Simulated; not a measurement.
# F, PBE: a self-consistent calculation at fixed positions

Program: an electronic-structure code (development build), plane waves with its own PAW datasets. The system is an isolated atom, molecule or cluster in a periodic box.

## Input

Lengths are in Å, energies in eV and positions fractional. Keys for the starting density, mixing and convergence are left out.

```yaml
crystal:
  lattice:
    - [6.162902, 0.0, 0.0]
    - [0.0, 6.757124, 0.0]
    - [0.0, 0.0, 8.655088]
  atoms:
    - { symbol: F, position: [0.292622, 0.876579, 0.24642] }
kpoints:
  mp_grid: { grid: [1, 1, 1], shift: [0.0, 0.0, 0.0] }
magnetization:
  spin_polarized: false
scf:
  occupations: { method: fermi_dirac }
  lower_state_search: "off"
hamiltonian:
  pseudopotentials: { kind: paw }
  xc: pbe
basis:
  ecutwfc: 420
```

## Result

- Free energy: -804.0279 eV per cell, -804.0279 eV per atom (its zero depends on the PAW datasets)
- Energy extrapolated to zero smearing: -803.8927 eV per cell
- Valence electrons: 7
- k-points at the start of the run: 1
- Spin: not polarised

Electrons near each atom are the smooth valence density's integral over a sphere (radii in Å: F 0.96). The spheres may overlap, only waves up to 11 Å⁻¹ are summed, and the values aren't ionic charges.

| Atom | Electrons |
|---|---|
| F 1 | 6.24 |

Long-wave Fourier components of the smooth valence density, as its integral over the cell times exp(-iG·r), in electrons:

| h k l | d, Å | Re | Im |
|---|---|---|---|
| 0 0 1 | 8.655 | 0.15 | -6.74 |
| 0 1 0 | 6.757 | 4.71 | 4.61 |
| 1 0 0 | 6.163 | -1.72 | -6.28 |
| 0 1 1 | 5.326 | 4.55 | -4.44 |
| 0 1 -1 | 5.326 | -4.35 | 4.64 |
| 1 0 1 | 5.020 | -6.09 | 1.53 |
| 1 0 -1 | 5.020 | 6.02 | -1.80 |
| 1 1 0 | 4.553 | 2.99 | -5.37 |
| 1 -1 0 | 4.553 | -5.31 | -3.09 |
| 0 0 2 | 4.327 | -6.05 | -0.27 |
| 1 1 1 | 4.030 | -5.12 | -3.00 |
| 1 1 -1 | 4.030 | 5.25 | 2.77 |
| 1 -1 1 | 4.030 | -3.10 | 5.06 |
| 1 -1 -1 | 4.030 | 2.87 | -5.19 |

This state isn't known to be the ground state.
